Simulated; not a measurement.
# Sm2Sn6, r2SCAN: a self-consistent calculation at fixed positions

Program: an electronic-structure code (development build), plane waves with its own PAW datasets. The cell matches entry 1541118 of the Crystallography Open Database, at 1.024 times its volume per atom.

## Input

Lengths are in Å, energies in eV and positions fractional. Keys for the starting density, mixing and convergence are left out.

```yaml
crystal:
  lattice:
    - [4.71367426, 0.0, 4.71367426]
    - [0.0, 4.71367426, 0.0]
    - [4.71367426, 0.0, -4.71367426]
  atoms:
    - { symbol: Sm, position: [0.0, 0.0, 0.0] }
    - { symbol: Sm, position: [0.5, 0.0, 0.5] }
    - { symbol: Sn, position: [0.25, 0.5, 0.75] }
    - { symbol: Sn, position: [0.75, 0.5, 0.25] }
    - { symbol: Sn, position: [0.0, 0.0, 0.5] }
    - { symbol: Sn, position: [0.5, 0.0, 0.0] }
    - { symbol: Sn, position: [0.25, 0.5, 0.25] }
    - { symbol: Sn, position: [0.75, 0.5, 0.75] }
kpoints:
  mp_grid: { grid: [3, 4, 3], shift: [0.5, 0.5, 0.5] }
magnetization:
  spin_polarized: true
scf:
  occupations: { method: fermi_dirac, width: 0.0368 }
hamiltonian:
  pseudopotentials: { kind: paw }
  xc: r2scan
basis:
  ecutwfc: 500
```

## Result

- Free energy: -52752.1889 eV per cell, -6594.0236 eV per atom (its zero depends on the PAW datasets)
- Energy extrapolated to zero smearing: -52752.1762 eV per cell
- Valence electrons: 116
- k-points at the start of the run: 18 (the crystal's symmetry wasn't imposed)
- Spin: collinear
- Total spin moment of the cell: about 0.0 μB

Electrons near each atom are the smooth valence density's integral over a sphere (radii in Å: Sm 1.40, Sn 1.40). The spheres may overlap, only waves up to 11 Å⁻¹ are summed, and the values aren't ionic charges. The spin moments are the program's own, from other spheres that don't overlap.

| Atom | Electrons | Spin moment, μB |
|---|---|---|
| Sm 1 | 13.79 | -5.69 |
| Sm 2 | 13.79 | 5.69 |
| Sn 3 | 12.22 | 0.01 |
| Sn 4 | 12.22 | 0.01 |
| Sn 5 | 12.22 | 0.00 |
| Sn 6 | 12.22 | 0.00 |
| Sn 7 | 12.22 | -0.01 |
| Sn 8 | 12.22 | -0.01 |

Long-wave Fourier components of the smooth valence density, as its integral over the cell times exp(-iG·r), in electrons:

| h k l | d, Å | Re | Im |
|---|---|---|---|
| 0 1 0 | 4.714 | 2.28 | 0.00 |
| 1 0 1 | 4.714 | 2.29 | 0.00 |
| 1 0 -1 | 4.714 | 2.29 | 0.00 |
| 0 0 2 | 3.333 | 1.27 | 0.00 |
| 1 1 1 | 3.333 | 1.27 | 0.00 |
| 1 1 -1 | 3.333 | 1.27 | 0.00 |
| 1 -1 1 | 3.333 | 1.27 | 0.00 |
| 1 -1 -1 | 3.333 | 1.27 | 0.00 |
| 2 0 0 | 3.333 | 1.27 | 0.00 |
| 0 1 2 | 2.721 | 60.4 | 0.00 |
| 0 1 -2 | 2.721 | 60.4 | 0.00 |
| 2 1 0 | 2.721 | 60.4 | 0.00 |
| 2 -1 0 | 2.721 | 60.4 | 0.00 |
| 0 2 0 | 2.357 | 51.4 | 0.00 |

This state isn't known to be the ground state. An open f shell has many self-consistent states, and a run often ends in a higher one.
